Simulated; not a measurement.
# Sb2Cd2Br2S4, PBE: a self-consistent calculation at fixed positions

Program: an electronic-structure code (development build), plane waves with its own PAW datasets. The cell is a known structure type with other elements put in, at an estimated volume, with no exact symmetry. It was generated, and needn't be a real material. It carries a charge of -2 e.

## Input

Lengths are in Å, energies in eV and positions fractional. Keys for the starting density, mixing and convergence are left out.

```yaml
crystal:
  lattice:
    - [0.00759188, 4.02396603, -0.00395269]
    - [6.72465991, -1.99948995, 0.03200892]
    - [0.14981291, 0.01007292, -9.99828144]
  atoms:
    - { symbol: Sb, position: [0.243479, 0.587616, 0.331042] }
    - { symbol: Sb, position: [0.715285, 0.448885, 0.694222] }
    - { symbol: Cd, position: [0.992562, 0.017563, 0.994228] }
    - { symbol: Cd, position: [0.002458, 0.002161, 0.507361] }
    - { symbol: Br, position: [0.313677, 0.726567, 0.922073] }
    - { symbol: Br, position: [0.622852, 0.297781, 0.088601] }
    - { symbol: S, position: [0.336464, 0.70894, 0.552203] }
    - { symbol: S, position: [0.639184, 0.322785, 0.41941] }
    - { symbol: S, position: [0.886634, 0.873862, 0.258898] }
    - { symbol: S, position: [0.071384, 0.185305, 0.7524] }
kpoints:
  mp_grid: { grid: [5, 3, 2], shift: [0.5, 0.5, 0.5] }
magnetization:
  spin_polarized: false
scf:
  occupations: { method: fermi_dirac }
hamiltonian:
  pseudopotentials: { kind: paw }
  xc: pbe
total_charge: -2
basis:
  ecutwfc: 420
```

## Result

- Free energy: -38641.5972 eV per cell, -3864.1597 eV per atom (its zero depends on the PAW datasets)
- Energy extrapolated to zero smearing: -38641.5052 eV per cell
- Valence electrons: 110
- k-points at the start of the run: 15
- Spin: not polarised

Electrons near each atom are the smooth valence density's integral over a sphere (radii in Å: Sb 1.40, Cd 1.40, Br 1.40, S 1.32). The spheres may overlap, only waves up to 11 Å⁻¹ are summed, and the values aren't ionic charges.

| Atom | Electrons |
|---|---|
| Sb 1 | 13.03 |
| Sb 2 | 12.92 |
| Cd 3 | 18.64 |
| Cd 4 | 18.67 |
| Br 5 | 6.10 |
| Br 6 | 6.11 |
| S 7 | 5.40 |
| S 8 | 5.23 |
| S 9 | 5.26 |
| S 10 | 5.28 |

Long-wave Fourier components of the smooth valence density, as the integral over the cell of the density times exp(-iG·r), in electrons:

| h k l | d, Å | Re | Im |
|---|---|---|---|
| 0 0 1 | 9.999 | -10.8 | 1.18 |
| 0 1 0 | 6.728 | 12.1 | -0.06 |
| 0 1 1 | 5.609 | 18.2 | -4.82 |
| 0 1 -1 | 5.555 | 1.48 | -3.20 |
| 0 0 2 | 4.999 | 20.5 | 3.49 |
| 0 1 2 | 4.033 | 27.8 | -1.26 |
| 0 1 -2 | 3.993 | 46.0 | 1.50 |
| 1 0 0 | 3.859 | 26.2 | -0.11 |
| 1 -1 0 | 3.851 | 20.7 | 0.45 |
| 1 0 1 | 3.606 | -8.67 | 2.49 |
| 1 -1 -1 | 3.595 | -7.23 | -2.54 |
| 1 0 -1 | 3.594 | 9.37 | 1.33 |
| 1 -1 1 | 3.593 | 10.9 | 4.67 |
| 0 2 0 | 3.364 | 27.5 | -3.57 |

This state isn't known to be the ground state.
